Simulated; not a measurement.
# Dy2As4Cu2, r2SCAN: a self-consistent calculation at fixed positions

Program: an electronic-structure code (development build), plane waves with its own PAW datasets. The cell is strained, with displaced atoms. It was generated, and needn't be a real material.

## Input

Lengths are in Å, energies in eV and positions fractional. Keys for the starting density, mixing and convergence are left out.

```yaml
crystal:
  lattice:
    - [3.953424, 0.024092, 0.036158]
    - [0.024092, 3.875184, -0.076724]
    - [0.09167, -0.194517, 9.581046]
  atoms:
    - { symbol: Dy, position: [0.237207, 0.246494, 0.241317], spin: 5.0 }
    - { symbol: Dy, position: [0.752583, 0.751925, 0.763078], spin: 5.0 }
    - { symbol: As, position: [0.748717, 0.267995, 0.996492] }
    - { symbol: As, position: [0.2576, 0.745748, 0.998104] }
    - { symbol: As, position: [0.752031, 0.753414, 0.337447] }
    - { symbol: As, position: [0.255293, 0.256868, 0.668306] }
    - { symbol: Cu, position: [0.749134, 0.245068, 0.497571], spin: 1.0 }
    - { symbol: Cu, position: [0.254483, 0.733432, 0.500596], spin: 1.0 }
kpoints:
  mp_grid: { grid: [5, 5, 2], shift: [0.0, 0.0, 0.0] }
magnetization:
  spin_polarized: true
scf:
  occupations: { method: fermi_dirac }
hamiltonian:
  pseudopotentials: { kind: paw }
  xc: r2scan
basis:
  ecutwfc: 500
```

## Result

- Free energy: -53964.2042 eV per cell, -6745.5255 eV per atom (its zero depends on the PAW datasets)
- Energy extrapolated to zero smearing: -53964.1443 eV per cell
- Valence electrons: 138
- k-points at the start of the run: 26
- Spin: collinear
- Total spin moment of the cell: about 9.7 μB

Electrons near each atom are the smooth valence density's integral over a sphere (radii in Å: Dy 1.40, As 1.40, Cu 1.40). The spheres may overlap, only waves up to 11 Å⁻¹ are summed, and the values aren't ionic charges. The spin moments are the program's own, from other spheres that don't overlap.

| Atom | Electrons | Spin moment, μB |
|---|---|---|
| Dy 1 | 17.82 | 4.86 |
| Dy 2 | 17.83 | 4.88 |
| As 3 | 14.11 | -0.03 |
| As 4 | 14.10 | -0.02 |
| As 5 | 14.40 | -0.02 |
| As 6 | 14.36 | -0.02 |
| Cu 7 | 18.71 | -0.01 |
| Cu 8 | 18.70 | 0.00 |

Long-wave Fourier components of the smooth valence density, as the integral over the cell of the density times exp(-iG·r), in electrons:

| h k l | d, Å | Re | Im |
|---|---|---|---|
| 0 0 1 | 9.574 | -20.2 | 0.50 |
| 0 0 2 | 4.787 | 14.8 | 2.58 |
| 1 0 0 | 3.953 | 0.00 | 0.09 |
| 0 1 0 | 3.873 | -2.55 | 0.00 |
| 1 0 1 | 3.678 | -8.50 | -1.33 |
| 0 1 -1 | 3.641 | 8.67 | 1.02 |
| 1 0 -1 | 3.629 | 8.59 | 1.44 |
| 0 1 1 | 3.541 | -9.02 | -0.63 |
| 0 0 3 | 3.191 | 6.44 | -0.39 |
| 1 0 2 | 3.077 | -24.4 | 1.01 |
| 0 1 -2 | 3.072 | 17.8 | 0.22 |
| 1 0 -2 | 3.020 | 19.7 | 0.39 |
| 0 1 2 | 2.953 | -22.8 | 1.24 |
| 1 1 0 | 2.784 | 4.51 | 0.56 |

This state isn't known to be the ground state. An open f shell has many self-consistent states, and a run often ends in a higher one.
